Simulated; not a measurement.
# CaI2, r2SCANh: a self-consistent calculation at fixed positions

Program: an electronic-structure code (development build), plane waves with its own PAW datasets. The cell matches entry 1010836 of the Crystallography Open Database, at 1.000 times its volume per atom.

## Input

Lengths are in Å, energies in eV and positions fractional. Keys for the starting density, mixing and convergence are left out.

```yaml
crystal:
  lattice:
    - [2.240376, 3.880442, 0.0]
    - [-2.240376, 3.880442, 0.0]
    - [0.0, 0.0, 6.961169]
  atoms:
    - { symbol: Ca, position: [0.0, 0.0, 0.0] }
    - { symbol: I, position: [0.33333, 0.33334, 0.25] }
    - { symbol: I, position: [0.66667, 0.66666, 0.75] }
kpoints:
  mp_grid: { grid: [3, 3, 2], shift: [0, 0, 0] }
magnetization:
  spin_polarized: false
scf:
  occupations: { method: fermi_dirac }
hamiltonian:
  pseudopotentials: { kind: paw }
  xc: r2scanh
basis:
  ecutwfc: 500
```

## Result

The hybrid ran on the mesh above. Its free energy and density were then corrected to a 5×5×3 mesh, by adding the change that an r2SCAN run showed between the two meshes.

- Free energy: -16883.3898 eV per cell, -5627.7966 eV per atom (its zero depends on the PAW datasets)
- Valence electrons: 44
- k-points at the start of the run: 6
- Spin: not polarised

Electrons near each atom are the smooth valence density's integral over a sphere (radii in Å: Ca 1.40, I 1.40). The spheres may overlap, only waves up to 11 Å⁻¹ are summed, and the values aren't ionic charges.

| Atom | Electrons |
|---|---|
| Ca 1 | 8.34 |
| I 2 | 15.16 |
| I 3 | 15.16 |

Long-wave Fourier components of the smooth valence density, as its integral over the cell times exp(-iG·r), in electrons:

| h k l | d, Å | Re | Im |
|---|---|---|---|
| 0 0 1 | 6.961 | 8.52 | 0.00 |
| 0 1 0 | 3.880 | -5.61 | 0.00 |
| 1 0 0 | 3.880 | -5.61 | 0.00 |
| 1 1 0 | 3.880 | -5.61 | 0.00 |
| 0 0 2 | 3.481 | -16.5 | 0.00 |
| 1 1 1 | 3.389 | 25.4 | 0.00 |
| 1 1 -1 | 3.389 | -13.3 | 0.00 |
| 0 1 1 | 3.389 | -13.3 | 0.00 |
| 0 1 -1 | 3.389 | 25.4 | 0.00 |
| 1 0 1 | 3.389 | -13.3 | 0.00 |
| 1 0 -1 | 3.389 | 25.4 | 0.00 |
| 1 1 2 | 2.591 | 13.8 | 0.00 |
| 1 1 -2 | 2.591 | 13.6 | 0.00 |
| 0 1 2 | 2.591 | 13.6 | 0.00 |

This state isn't known to be the ground state.
